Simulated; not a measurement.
# Co4Cl8, PBE: a self-consistent calculation at fixed positions

Program: an electronic-structure code (development build), plane waves with its own PAW datasets. The cell is strained, with displaced atoms. It was generated, and needn't be a real material.

## Input

Lengths are in Å, energies in eV and positions fractional. Keys for the starting density, mixing and convergence are left out.

```yaml
crystal:
  lattice:
    - [5.294431, 3.119378, -0.02053]
    - [-3.387756, 5.99304, 0.019845]
    - [-1.754306, 0.982732, 5.863576]
  atoms:
    - { symbol: Co, position: [0.960422, 0.961406, 0.013323] }
    - { symbol: Co, position: [0.968817, 0.459058, 0.040521] }
    - { symbol: Co, position: [0.495022, 0.744505, 0.955807] }
    - { symbol: Co, position: [0.520422, 0.25732, 0.039475] }
    - { symbol: Cl, position: [0.133901, 0.304166, 0.828703] }
    - { symbol: Cl, position: [0.09098, 0.839172, 0.727729] }
    - { symbol: Cl, position: [0.64358, 0.040036, 0.776389] }
    - { symbol: Cl, position: [0.660398, 0.580616, 0.757755] }
    - { symbol: Cl, position: [0.375829, 0.452712, 0.254846] }
    - { symbol: Cl, position: [0.394421, 0.899284, 0.236577] }
    - { symbol: Cl, position: [0.864769, 0.154221, 0.279168] }
    - { symbol: Cl, position: [0.861851, 0.697017, 0.282306] }
kpoints:
  mp_grid: { grid: [3, 3, 3], shift: [0.0, 0.5, 0.0] }
magnetization:
  spin_polarized: false
scf:
  occupations: { method: fermi_dirac, width: 0.0594 }
  lower_state_search: "off"
hamiltonian:
  pseudopotentials: { kind: paw }
  xc: pbe
basis:
  ecutwfc: 420
```

## Result

- Free energy: -29142.5294 eV per cell, -2428.5441 eV per atom (its zero depends on the PAW datasets)
- Energy extrapolated to zero smearing: -29142.4018 eV per cell
- Valence electrons: 124
- k-points at the start of the run: 14
- Spin: not polarised

Electrons near each atom are the smooth valence density's integral over a sphere (radii in Å: Co 1.39, Cl 1.28). The spheres may overlap, only waves up to 11 Å⁻¹ are summed, and the values aren't ionic charges.

| Atom | Electrons |
|---|---|
| Co 1 | 16.45 |
| Co 2 | 16.34 |
| Co 3 | 16.39 |
| Co 4 | 16.20 |
| Cl 5 | 6.20 |
| Cl 6 | 6.14 |
| Cl 7 | 6.24 |
| Cl 8 | 6.23 |
| Cl 9 | 6.16 |
| Cl 10 | 6.14 |
| Cl 11 | 6.19 |
| Cl 12 | 6.17 |

Long-wave Fourier components of the smooth valence density, as its integral over the cell times exp(-iG·r), in electrons:

| h k l | d, Å | Re | Im |
|---|---|---|---|
| 0 1 0 | 6.594 | 1.10 | 3.23 |
| 1 0 0 | 6.045 | 0.33 | 11.4 |
| 0 0 1 | 5.855 | 61.3 | -5.37 |
| 0 1 1 | 5.178 | -8.59 | 0.41 |
| 1 0 -1 | 4.641 | -1.60 | 8.16 |
| 1 1 0 | 4.615 | 2.69 | 0.95 |
| 1 -1 0 | 4.312 | 2.35 | 3.68 |
| 1 -1 -1 | 4.153 | 3.25 | -0.59 |
| 1 0 1 | 3.874 | -0.74 | 2.80 |
| 0 1 -1 | 3.862 | 6.24 | -6.14 |
| 1 1 1 | 3.744 | 7.18 | -1.29 |
| 1 1 -1 | 3.516 | -6.23 | -0.29 |
| 0 2 1 | 3.307 | -0.18 | 11.2 |
| 0 2 0 | 3.297 | -2.48 | 13.6 |

This state isn't known to be the ground state.
